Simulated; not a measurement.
# Li2InTl, r2SCAN: a self-consistent calculation at fixed positions

Program: an electronic-structure code (development build), plane waves with its own PAW datasets. The cell is a known structure type with other elements put in, then strained and with its atoms displaced. It was generated, and needn't be a real material.

## Input

Lengths are in Å, energies in eV and positions fractional. Keys for the starting density, mixing and convergence are left out.

```yaml
crystal:
  lattice:
    - [-0.019549, 3.477911, 3.457709]
    - [3.374986, 0.076188, 3.361972]
    - [3.455092, 3.46228, -0.003918]
  atoms:
    - { symbol: Li, position: [0.260835, 0.312019, 0.184261] }
    - { symbol: In, position: [0.039218, 0.035552, 0.989066] }
    - { symbol: Tl, position: [0.71495, 0.761546, 0.804542] }
    - { symbol: Li, position: [0.547267, 0.381712, 0.451394] }
kpoints:
  mp_grid: { grid: [5, 5, 5], shift: [0.0, 0.5, 0.0] }
magnetization:
  spin_polarized: false
scf:
  occupations: { method: fermi_dirac }
  lower_state_search: "off"
hamiltonian:
  pseudopotentials: { kind: paw }
  xc: r2scan
basis:
  ecutwfc: 500
```

## Result

- Free energy: -17481.0286 eV per cell, -4370.2571 eV per atom (its zero depends on the PAW datasets)
- Energy extrapolated to zero smearing: -17481.0154 eV per cell
- Valence electrons: 32
- k-points at the start of the run: 63
- Spin: not polarised

Electrons near each atom are the smooth valence density's integral over a sphere (radii in Å: Li 1.40, In 1.40, Tl 1.40). The spheres may overlap, only waves up to 11 Å⁻¹ are summed, and the values aren't ionic charges.

| Atom | Electrons |
|---|---|
| Li 1 | 2.60 |
| In 2 | 11.57 |
| Tl 3 | 11.49 |
| Li 4 | 2.81 |

Long-wave Fourier components of the smooth valence density, as its integral over the cell times exp(-iG·r), in electrons:

| h k l | d, Å | Re | Im |
|---|---|---|---|
| 1 0 0 | 4.002 | 4.98 | 5.01 |
| 0 0 1 | 3.978 | 11.1 | 6.44 |
| 1 1 1 | 3.971 | 5.40 | -11.7 |
| 0 1 0 | 3.855 | 7.27 | 3.33 |
| 1 0 1 | 3.431 | 0.58 | -1.20 |
| 0 1 1 | 3.423 | 0.08 | 3.57 |
| 1 1 0 | 3.410 | -0.27 | -3.20 |
| 1 0 -1 | 2.452 | 13.1 | -0.76 |
| 2 1 1 | 2.452 | 13.3 | -3.01 |
| 1 1 2 | 2.446 | 12.6 | -2.69 |
| 1 -1 0 | 2.401 | 13.2 | 0.47 |
| 0 1 -1 | 2.386 | 13.1 | -0.87 |
| 1 2 1 | 2.381 | 11.2 | -3.85 |
| 2 1 2 | 2.088 | 4.78 | -1.41 |

This state isn't known to be the ground state.
